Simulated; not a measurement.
# TiPd, r2SCANh: a self-consistent calculation at fixed positions

Program: an electronic-structure code (development build), plane waves with its own PAW datasets. The cell is a known structure type with other elements put in, at an estimated volume. It was generated, and needn't be a real material.

## Input

Lengths are in Å, energies in eV and positions fractional. Keys for the starting density, mixing and convergence are left out.

```yaml
crystal:
  lattice:
    - [2.721117, 0.0, 0.0]
    - [0.0, 2.721117, 0.0]
    - [0.0, 0.0, 3.263435]
  atoms:
    - { symbol: Ti, position: [0.0, 0.0, 0.0], spin: 1.0 }
    - { symbol: Pd, position: [0.5, 0.5, 0.5], spin: 1.0 }
kpoints:
  mp_grid: { grid: [7, 7, 6], shift: [0, 0, 0] }
magnetization:
  spin_polarized: true
scf:
  occupations: { method: fermi_dirac }
hamiltonian:
  pseudopotentials: { kind: paw }
  xc: r2scanh
basis:
  ecutwfc: 500
```

## Result

- Free energy: -9488.8224 eV per cell, -4744.4112 eV per atom (its zero depends on the PAW datasets)
- Energy extrapolated to zero smearing: -9488.8080 eV per cell
- Valence electrons: 30
- k-points at the start of the run: 40
- Spin: collinear
- Total spin moment of the cell: about 0.7 μB

Electrons near each atom are the smooth valence density's integral over a sphere (radii in Å: Ti 1.40, Pd 1.40). The spheres may overlap, only waves up to 11 Å⁻¹ are summed, and the values aren't ionic charges. The spin moments are the program's own, from other spheres that don't overlap.

| Atom | Electrons | Spin moment, μB |
|---|---|---|
| Ti 1 | 11.69 | 0.51 |
| Pd 2 | 18.11 | 0.05 |

Long-wave Fourier components of the smooth valence density, as its integral over the cell times exp(-iG·r), in electrons:

| h k l | d, Å | Re | Im |
|---|---|---|---|
| 0 0 1 | 3.263 | -4.56 | 0.00 |
| 0 1 0 | 2.721 | -4.01 | 0.00 |
| 1 0 0 | 2.721 | -4.01 | 0.00 |
| 0 1 1 | 2.090 | 12.9 | 0.00 |
| 0 1 -1 | 2.090 | 12.9 | 0.00 |
| 1 0 1 | 2.090 | 12.9 | 0.00 |
| 1 0 -1 | 2.090 | 12.9 | 0.00 |
| 1 1 0 | 1.924 | 11.5 | 0.00 |
| 1 -1 0 | 1.924 | 11.5 | 0.00 |
| 1 1 1 | 1.657 | -1.60 | 0.00 |
| 1 1 -1 | 1.657 | -1.60 | 0.00 |
| 1 -1 1 | 1.657 | -1.60 | 0.00 |
| 1 -1 -1 | 1.657 | -1.60 | 0.00 |
| 0 0 2 | 1.632 | 8.62 | 0.00 |

This state isn't known to be the ground state.
